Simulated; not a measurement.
# Ni4DyCd, a composed functional: a self-consistent calculation at fixed positions

Program: an electronic-structure code (development build), plane waves with its own PAW datasets. The cell is a known structure type with other elements put in, at an estimated volume. It was generated, and needn't be a real material.

## Input

Lengths are in Å, energies in eV and positions fractional. Keys for the starting density, mixing and convergence are left out.

```yaml
crystal:
  lattice:
    - [0.0, 3.485422, 3.485422]
    - [3.485422, 0.0, 3.485422]
    - [3.485422, 3.485422, 0.0]
  atoms:
    - { symbol: Ni, position: [0.62567, 0.62567, 0.62567] }
    - { symbol: Ni, position: [0.12299, 0.62567, 0.62567] }
    - { symbol: Ni, position: [0.62567, 0.62567, 0.12299] }
    - { symbol: Ni, position: [0.62567, 0.12299, 0.62567] }
    - { symbol: Dy, position: [0.25, 0.25, 0.25] }
    - { symbol: Cd, position: [0.0, 0.0, 0.0] }
kpoints:
  mp_grid: { grid: [5, 5, 5], shift: [0.0, 0.0, 0.0] }
magnetization:
  spin_polarized: false
scf:
  occupations: { method: methfessel_paxton, width: 0.1993 }
hamiltonian:
  pseudopotentials: { kind: paw }
  xc: { exchange: r2scan, correlation: pbe }
basis:
  ecutwfc: 500
```

## Result

- Free energy: -42259.8218 eV per cell, -7043.3036 eV per atom (its zero depends on the PAW datasets)
- Energy extrapolated to zero smearing: -42259.8197 eV per cell
- Valence electrons: 112
- k-points at the start of the run: 63 (the crystal's symmetry wasn't imposed)
- Spin: not polarised

Electrons near each atom are the smooth valence density's integral over a sphere (radii in Å: Ni 1.38, Dy 1.40, Cd 1.40). The spheres may overlap, only waves up to 11 Å⁻¹ are summed, and the values aren't ionic charges.

| Atom | Electrons |
|---|---|
| Ni 1 | 17.90 |
| Ni 2 | 17.90 |
| Ni 3 | 17.90 |
| Ni 4 | 17.90 |
| Dy 5 | 17.86 |
| Cd 6 | 18.78 |

Long-wave Fourier components of the smooth valence density, as its integral over the cell times exp(-iG·r), in electrons:

| h k l | d, Å | Re | Im |
|---|---|---|---|
| 0 1 0 | 4.025 | -5.59 | 6.89 |
| 1 0 0 | 4.025 | -5.59 | 6.89 |
| 0 0 1 | 4.025 | -5.59 | 6.89 |
| 1 1 1 | 4.025 | -5.59 | -6.89 |
| 0 1 1 | 3.485 | 0.38 | 0.00 |
| 1 0 1 | 3.485 | 0.38 | 0.00 |
| 1 1 0 | 3.485 | 0.38 | 0.00 |
| 0 1 -1 | 2.465 | 22.2 | 0.00 |
| 1 0 -1 | 2.465 | 22.2 | 0.00 |
| 1 2 1 | 2.465 | 22.2 | 0.00 |
| 1 -1 0 | 2.465 | 22.2 | 0.00 |
| 2 1 1 | 2.465 | 22.2 | 0.00 |
| 1 1 2 | 2.465 | 22.2 | 0.00 |
| 0 1 2 | 2.102 | 25.3 | 24.4 |

This state isn't known to be the ground state.
